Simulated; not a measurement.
# Mn2C2O6, r2SCAN +U: a self-consistent calculation at fixed positions

Program: an electronic-structure code (development build), plane waves with its own PAW datasets. The cell is a known structure type with other elements put in, then strained and with its atoms displaced. It was generated, and needn't be a real material.

## Input

Lengths are in Å, energies in eV and positions fractional. Keys for the starting density, mixing and convergence are left out.

```yaml
crystal:
  lattice:
    - [4.789284, -0.012872, -0.041114]
    - [-2.40579, 4.216733, 0.011914]
    - [-0.037481, -2.817763, 5.28503]
  symmetry: { detect: false, time_reversal: true }
  atoms:
    - { symbol: Mn, position: [0.976316, 0.982979, 0.993913], spin: 4.5 }
    - { symbol: Mn, position: [0.477361, 0.001829, 0.508382], spin: 4.5 }
    - { symbol: C, position: [0.247064, 0.539135, 0.768146] }
    - { symbol: C, position: [0.728605, 0.494526, 0.240225] }
    - { symbol: O, position: [0.47744, 0.445924, 0.753259] }
    - { symbol: O, position: [0.266184, 0.775674, 0.757429] }
    - { symbol: O, position: [0.985356, 0.230838, 0.728431] }
    - { symbol: O, position: [0.445459, 0.493587, 0.258315] }
    - { symbol: O, position: [0.710592, 0.195763, 0.232468] }
    - { symbol: O, position: [0.038373, 0.776929, 0.273122] }
kpoints:
  mp_grid: { grid: [5, 5, 4], shift: [0.5, 0.0, 0.5] }
magnetization:
  spin_polarized: true
scf:
  occupations: { method: methfessel_paxton, width: 0.0291 }
  lower_state_search: standard
hamiltonian:
  pseudopotentials: { kind: paw }
  xc: r2scan
  hubbard:
    projectors: all-electron-ortho-atomic
    sites: [{ species: Mn, l: d, u_eff: 3.3 }, { species: O, l: p, u_eff: 0.0 }]
    v: [{ species: [Mn, O], l: [d, p], v: 0.28, r_cut: 2.399 }]
basis:
  ecutwfc: 500
```

## Result

- Free energy: -11721.1559 eV per cell, -1172.1156 eV per atom (its zero depends on the PAW datasets)
- Energy extrapolated to zero smearing: -11721.1559 eV per cell
- Valence electrons: 74
- k-points at the start of the run: 50
- Spin: collinear
- Total spin moment of the cell: about 0.0 μB

Electrons near each atom are the smooth valence density's integral over a sphere (radii in Å: Mn 1.40, C 1.06, O 0.95). The spheres may overlap, only waves up to 11 Å⁻¹ are summed, and the values aren't ionic charges. The spin moments are the program's own, from other spheres that don't overlap.

| Atom | Electrons | Spin moment, μB |
|---|---|---|
| Mn 1 | 13.77 | 4.35 |
| Mn 2 | 14.16 | -4.10 |
| C 3 | 6.28 | -0.01 |
| C 4 | 5.02 | -0.01 |
| O 5 | 5.92 | -0.01 |
| O 6 | 6.24 | 0.00 |
| O 7 | 5.98 | 0.00 |
| O 8 | 5.87 | 0.00 |
| O 9 | 5.85 | 0.00 |
| O 10 | 5.89 | 0.00 |

Long-wave Fourier components of the smooth valence density, as its integral over the cell times exp(-iG·r), in electrons:

| h k l | d, Å | Re | Im |
|---|---|---|---|
| 0 0 1 | 5.279 | -0.35 | 1.22 |
| 0 1 -1 | 4.073 | -1.37 | 0.86 |
| 1 -1 0 | 4.047 | -0.78 | -0.64 |
| 1 0 0 | 4.001 | -1.94 | -3.24 |
| 0 1 0 | 3.711 | 12.2 | -0.21 |
| 1 0 -1 | 3.704 | 9.22 | 2.88 |
| 1 -1 1 | 3.672 | 10.4 | 1.97 |
| 1 -1 -1 | 2.890 | 28.6 | 2.31 |
| 0 1 -2 | 2.890 | 32.6 | 3.29 |
| 1 0 1 | 2.842 | 28.3 | 3.85 |
| 0 0 2 | 2.639 | -8.52 | 0.06 |
| 1 0 -2 | 2.539 | -0.37 | 1.35 |
| 0 1 1 | 2.526 | 0.63 | 1.04 |
| 1 -1 2 | 2.507 | 2.20 | 0.96 |

This state isn't known to be the ground state.
